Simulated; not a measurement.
# Se6PdTa2, r2SCAN: a self-consistent calculation at fixed positions

Program: an electronic-structure code (development build), plane waves with its own PAW datasets. The cell is a known structure type with other elements put in, then strained and with its atoms displaced. It was generated, and needn't be a real material.

## Input

Lengths are in Å, energies in eV and positions fractional. Keys for the starting density, mixing and convergence are left out.

```yaml
crystal:
  lattice:
    - [0.019832, 3.393749, 0.005239]
    - [6.153169, -1.661153, -0.016645]
    - [-1.613254, 1.672955, -9.566209]
  atoms:
    - { symbol: Se, position: [0.014261, 0.788828, 0.75753] }
    - { symbol: Se, position: [0.965963, 0.19613, 0.235154] }
    - { symbol: Pd, position: [0.027806, 0.974928, 0.022533] }
    - { symbol: Se, position: [0.775448, 0.68703, 0.090323] }
    - { symbol: Se, position: [0.186885, 0.306728, 0.898129] }
    - { symbol: Ta, position: [0.346394, 0.934512, 0.296995] }
    - { symbol: Ta, position: [0.705237, 0.05593, 0.70814] }
    - { symbol: Se, position: [0.34654, 0.230097, 0.55077] }
    - { symbol: Se, position: [0.615462, 0.785184, 0.465922] }
kpoints:
  mp_grid: { grid: [6, 3, 2], shift: [0.0, 0.0, 0.0] }
magnetization:
  spin_polarized: false
scf:
  occupations: { method: fermi_dirac }
  lower_state_search: "off"
hamiltonian:
  pseudopotentials: { kind: paw }
  xc: r2scan
basis:
  ecutwfc: 500
```

## Result

- Free energy: -59746.8348 eV per cell, -6638.5372 eV per atom (its zero depends on the PAW datasets)
- Energy extrapolated to zero smearing: -59746.8069 eV per cell
- Valence electrons: 140
- k-points at the start of the run: 20
- Spin: not polarised

Electrons near each atom are the smooth valence density's integral over a sphere (radii in Å: Se 1.40, Pd 1.40, Ta 1.40). The spheres may overlap, only waves up to 11 Å⁻¹ are summed, and the values aren't ionic charges.

| Atom | Electrons |
|---|---|
| Se 1 | 15.27 |
| Se 2 | 15.41 |
| Pd 3 | 17.93 |
| Se 4 | 15.62 |
| Se 5 | 15.03 |
| Ta 6 | 11.19 |
| Ta 7 | 11.24 |
| Se 8 | 15.12 |
| Se 9 | 15.20 |

Long-wave Fourier components of the smooth valence density, as the integral over the cell of the density times exp(-iG·r), in electrons:

| h k l | d, Å | Re | Im |
|---|---|---|---|
| 0 0 1 | 9.572 | 8.20 | 0.22 |
| 0 1 0 | 6.078 | 38.2 | 3.04 |
| 0 1 -1 | 5.563 | -5.62 | 5.04 |
| 0 1 1 | 4.786 | 0.31 | -1.46 |
| 0 0 2 | 4.786 | 4.16 | -6.63 |
| 0 1 -2 | 4.104 | -10.3 | 7.64 |
| 0 1 2 | 3.491 | -2.82 | 0.33 |
| 1 0 0 | 3.257 | 19.8 | -0.76 |
| 1 -1 1 | 3.235 | 25.4 | -3.45 |
| 1 0 1 | 3.206 | 42.6 | 2.53 |
| 1 -1 0 | 3.191 | 36.4 | 2.20 |
| 0 0 3 | 3.191 | -4.25 | -4.02 |
| 0 2 -1 | 3.045 | 23.1 | 4.36 |
| 0 2 0 | 3.039 | -33.9 | 3.82 |

This state isn't known to be the ground state.
